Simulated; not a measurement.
# MnNbF6, PBE: a self-consistent calculation at fixed positions

Program: an electronic-structure code (development build), plane waves with its own PAW datasets. The cell is strained, with displaced atoms. It was generated, and needn't be a real material.

## Input

Lengths are in Å, energies in eV and positions fractional. Keys for the starting density, mixing and convergence are left out.

```yaml
crystal:
  lattice:
    - [5.128662, -0.011962, 0.116657]
    - [-2.57469, 4.800221, -0.170326]
    - [0.110883, -3.311424, 4.96225]
  atoms:
    - { symbol: Mn, position: [0.49536, 0.989825, 0.488671] }
    - { symbol: Nb, position: [0.006851, 0.006159, 0.998756] }
    - { symbol: F, position: [0.336365, 0.478521, 0.240051] }
    - { symbol: F, position: [0.759204, 0.104174, 0.244872] }
    - { symbol: F, position: [0.140037, 0.901191, 0.245025] }
    - { symbol: F, position: [0.656936, 0.527048, 0.762241] }
    - { symbol: F, position: [0.245194, 0.897765, 0.757859] }
    - { symbol: F, position: [0.859416, 0.095382, 0.757646] }
kpoints:
  mp_grid: { grid: [4, 5, 4], shift: [0.0, 0.5, 0.0] }
magnetization:
  spin_polarized: false
scf:
  occupations: { method: gaussian, width: 0.017 }
  lower_state_search: "off"
hamiltonian:
  pseudopotentials: { kind: paw }
  xc: pbe
basis:
  ecutwfc: 420
```

## Result

- Free energy: -13303.6389 eV per cell, -1662.9549 eV per atom (its zero depends on the PAW datasets)
- Energy extrapolated to zero smearing: -13303.6389 eV per cell
- Valence electrons: 70
- k-points at the start of the run: 42
- Spin: not polarised

Electrons near each atom are the smooth valence density's integral over a sphere (radii in Å: Mn 1.40, Nb 1.40, F 0.96). The spheres may overlap, only waves up to 11 Å⁻¹ are summed, and the values aren't ionic charges.

| Atom | Electrons |
|---|---|
| Mn 1 | 14.26 |
| Nb 2 | 11.95 |
| F 3 | 6.74 |
| F 4 | 6.74 |
| F 5 | 6.70 |
| F 6 | 6.72 |
| F 7 | 6.75 |
| F 8 | 6.70 |

Long-wave Fourier components of the smooth valence density, as the integral over the cell of the density times exp(-iG·r), in electrons:

| h k l | d, Å | Re | Im |
|---|---|---|---|
| 0 0 1 | 4.880 | -1.22 | -0.84 |
| 0 1 -1 | 4.617 | -1.02 | -0.42 |
| 1 0 0 | 4.333 | -1.46 | -0.85 |
| 1 -1 0 | 4.251 | -1.22 | 0.74 |
| 1 -1 1 | 3.958 | 27.4 | 0.84 |
| 0 1 0 | 3.925 | 27.6 | 0.70 |
| 1 0 -1 | 3.814 | 27.0 | -0.45 |
| 0 1 -2 | 2.976 | 10.2 | -1.57 |
| 1 0 1 | 2.866 | 9.64 | 0.48 |
| 1 -1 -1 | 2.764 | 10.1 | -1.49 |
| 1 -2 1 | 2.714 | 2.29 | -0.14 |
| 1 1 -1 | 2.707 | 2.05 | -0.26 |
| 2 -1 0 | 2.562 | 2.26 | 0.09 |
| 1 -1 2 | 2.529 | -4.49 | -1.19 |

This state isn't known to be the ground state. Spin polarisation was switched off, and a magnetic state may lie much lower.
